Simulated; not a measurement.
# Tl3Hg4, r2SCAN0: a self-consistent calculation at fixed positions

Program: an electronic-structure code (development build), plane waves with its own PAW datasets. The cell is a crystal's, with a point defect. It was generated, and needn't be a real material.

## Input

Lengths are in Å, energies in eV and positions fractional. Keys for the starting density, mixing and convergence are left out.

```yaml
crystal:
  lattice:
    - [7.552258, 3.687433, 0.102057]
    - [-0.053081, 7.481028, 0.101918]
    - [0.025549, 0.050959, 3.675584]
  atoms:
    - { symbol: Tl, position: [0.243187, 0.144475, 0.533784] }
    - { symbol: Tl, position: [0.246371, 0.634754, 0.476409] }
    - { symbol: Tl, position: [0.745633, 0.877495, 0.499322] }
    - { symbol: Hg, position: [0.999556, 0.003154, 0.994678] }
    - { symbol: Hg, position: [0.986929, 0.511439, 0.996369] }
    - { symbol: Hg, position: [0.490218, 0.266978, 0.012545] }
    - { symbol: Hg, position: [0.494292, 0.756038, 0.004826] }
kpoints:
  mp_grid: { grid: [1, 2, 3], shift: [0, 0, 0] }
magnetization:
  spin_polarized: false
scf:
  occupations: { method: fermi_dirac, width: 0.035 }
hamiltonian:
  pseudopotentials: { kind: paw }
  xc: r2scan0
basis:
  ecutwfc: 500
```

## Result

The hybrid ran on the mesh above. Its free energy and density were then corrected to a 3×3×5 mesh, by adding the change that an r2SCAN run showed between the two meshes.

- Free energy: -89667.7796 eV per cell, -12809.6828 eV per atom (its zero depends on the PAW datasets)
- Valence electrons: 119
- k-points at the start of the run: 4
- Spin: not polarised

Electrons near each atom are the smooth valence density's integral over a sphere (radii in Å: Tl 1.40, Hg 1.40). The spheres may overlap, only waves up to 11 Å⁻¹ are summed, and the values aren't ionic charges.

| Atom | Electrons |
|---|---|
| Tl 1 | 11.24 |
| Tl 2 | 11.25 |
| Tl 3 | 11.24 |
| Hg 4 | 18.54 |
| Hg 5 | 18.55 |
| Hg 6 | 18.55 |
| Hg 7 | 18.54 |

Long-wave Fourier components of the smooth valence density, as its integral over the cell times exp(-iG·r), in electrons:

| h k l | d, Å | Re | Im |
|---|---|---|---|
| 1 0 0 | 7.578 | 0.43 | -11.7 |
| 0 1 0 | 6.745 | 6.34 | 8.40 |
| 1 1 0 | 6.668 | -7.55 | 7.67 |
| 1 -1 0 | 4.214 | 8.27 | 5.46 |
| 2 1 0 | 4.159 | -6.24 | -8.20 |
| 2 0 0 | 3.789 | 33.0 | 3.76 |
| 1 2 0 | 3.739 | 33.1 | -1.68 |
| 0 0 1 | 3.674 | 33.1 | -0.28 |
| 0 2 0 | 3.373 | -2.37 | -5.99 |
| 2 2 0 | 3.334 | 2.03 | 8.59 |
| 1 0 1 | 3.324 | 0.14 | 9.48 |
| 1 0 -1 | 3.288 | -0.66 | 4.83 |
| 1 1 1 | 3.261 | 8.54 | -7.85 |
| 0 1 1 | 3.252 | -4.40 | -2.25 |

This state isn't known to be the ground state.
